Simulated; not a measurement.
# Th2Te2, PBE with spin-orbit coupling: a self-consistent calculation at fixed positions

Program: an electronic-structure code (development build), plane waves with its own PAW datasets. The cell is strained, with displaced atoms. It was generated, and needn't be a real material.

## Input

Lengths are in Å, energies in eV and positions fractional. Keys for the starting density, mixing and convergence are left out.

```yaml
crystal:
  lattice:
    - [7.72708, -0.179985, -0.066741]
    - [-0.089993, 3.824967, -0.030367]
    - [-0.03337, -0.030367, 3.7654]
  atoms:
    - { symbol: Th, position: [0.015844, 0.970935, 0.959337] }
    - { symbol: Th, position: [0.530262, 0.030465, 0.985457] }
    - { symbol: Te, position: [0.272327, 0.478354, 0.52705] }
    - { symbol: Te, position: [0.798874, 0.538819, 0.522175] }
kpoints:
  mp_grid: { grid: [3, 5, 5], shift: [0.0, 0.5, 0.0] }
magnetization:
  noncollinear: true
  spin_orbit: true
scf:
  occupations: { method: cold, width: 0.0128 }
hamiltonian:
  pseudopotentials: { kind: paw_fr }
  xc: pbe
basis:
  ecutwfc: 420
```

## Result

- Free energy: -40582.7449 eV per cell, -10145.6862 eV per atom (its zero depends on the PAW datasets)
- Energy extrapolated to zero smearing: -40582.7448 eV per cell
- Valence electrons: 56
- k-points at the start of the run: 38
- Spin: spinor wavefunctions, with every site's spin moment under 0.01 μB

Electrons near each atom are the smooth valence density's integral over a sphere (radii in Å: Th 1.40, Te 1.40). The spheres may overlap, only waves up to 11 Å⁻¹ are summed, and the values aren't ionic charges.

| Atom | Electrons |
|---|---|
| Th 1 | 8.66 |
| Th 2 | 8.54 |
| Te 3 | 14.26 |
| Te 4 | 14.36 |

Long-wave Fourier components of the smooth valence density, as its integral over the cell times exp(-iG·r), in electrons:

| h k l | d, Å | Re | Im |
|---|---|---|---|
| 1 0 0 | 7.720 | 2.51 | 0.35 |
| 2 0 0 | 3.860 | -9.04 | 6.41 |
| 0 1 0 | 3.821 | -10.8 | 1.17 |
| 0 0 1 | 3.765 | -11.1 | 5.46 |
| 1 -1 0 | 3.491 | 2.10 | -1.81 |
| 1 0 -1 | 3.408 | -2.11 | -0.19 |
| 1 1 0 | 3.362 | -5.05 | 3.74 |
| 1 0 1 | 3.360 | -1.29 | 1.74 |
| 2 -1 0 | 2.782 | 22.4 | -8.54 |
| 2 0 -1 | 2.720 | 21.5 | -7.53 |
| 0 1 -1 | 2.704 | 22.4 | 0.64 |
| 2 0 1 | 2.671 | 19.2 | -10.0 |
| 0 1 1 | 2.660 | 21.5 | -2.48 |
| 2 1 0 | 2.654 | 18.9 | -9.11 |

This state isn't known to be the ground state.
